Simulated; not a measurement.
# YbBiPb, ωPBEh: a self-consistent calculation at fixed positions

Program: an electronic-structure code (development build), plane waves with its own PAW datasets. The cell is a known structure type with other elements put in, then strained and with its atoms displaced. It was generated, and needn't be a real material.

## Input

Lengths are in Å, energies in eV and positions fractional. Keys for the starting density, mixing and convergence are left out.

```yaml
crystal:
  lattice:
    - [-0.036937, 3.662574, 3.507666]
    - [3.445497, -0.034204, 3.504933]
    - [3.473483, 3.687826, -0.062189]
  atoms:
    - { symbol: Yb, position: [0.273058, 0.260909, 0.263197] }
    - { symbol: Bi, position: [0.543146, 0.539819, 0.454262] }
    - { symbol: Pb, position: [0.97219, 0.034231, 0.97461] }
kpoints:
  mp_grid: { grid: [3, 3, 3], shift: [0, 0, 0] }
magnetization:
  spin_polarized: false
scf:
  occupations: { method: fermi_dirac }
hamiltonian:
  pseudopotentials: { kind: paw }
  xc: wpbeh
basis:
  ecutwfc: 420
```

## Result

The hybrid ran on the mesh above. Its free energy and density were then corrected to a 5×5×4 mesh, by adding the change that a PBE run showed between the two meshes.

- Free energy: -38070.7894 eV per cell, -12690.2631 eV per atom (its zero depends on the PAW datasets)
- Valence electrons: 53
- k-points at the start of the run: 14
- Spin: not polarised

Electrons near each atom are the smooth valence density's integral over a sphere (radii in Å: Yb 1.40, Bi 1.40, Pb 1.40). The spheres may overlap, only waves up to 11 Å⁻¹ are summed, and the values aren't ionic charges.

| Atom | Electrons |
|---|---|
| Yb 1 | 22.27 |
| Bi 2 | 12.95 |
| Pb 3 | 12.09 |

Long-wave Fourier components of the smooth valence density, as its integral over the cell times exp(-iG·r), in electrons:

| h k l | d, Å | Re | Im |
|---|---|---|---|
| 0 0 1 | 4.162 | -1.99 | -20.6 |
| 1 0 0 | 4.125 | -3.23 | -14.5 |
| 0 1 0 | 4.116 | -1.85 | -18.6 |
| 1 1 1 | 4.066 | 5.15 | 21.7 |
| 1 0 1 | 3.692 | 0.20 | 7.28 |
| 1 1 0 | 3.537 | -0.84 | -1.18 |
| 0 1 1 | 3.478 | 0.06 | 2.57 |
| 0 1 -1 | 2.575 | 26.4 | -5.43 |
| 1 -1 0 | 2.535 | 26.7 | 1.07 |
| 2 1 1 | 2.533 | 24.8 | -7.62 |
| 1 1 2 | 2.528 | 26.0 | -3.45 |
| 1 0 -1 | 2.503 | 26.0 | -4.16 |
| 1 2 1 | 2.457 | 24.8 | -8.59 |
| 1 0 2 | 2.217 | 3.55 | 13.5 |

This state isn't known to be the ground state.
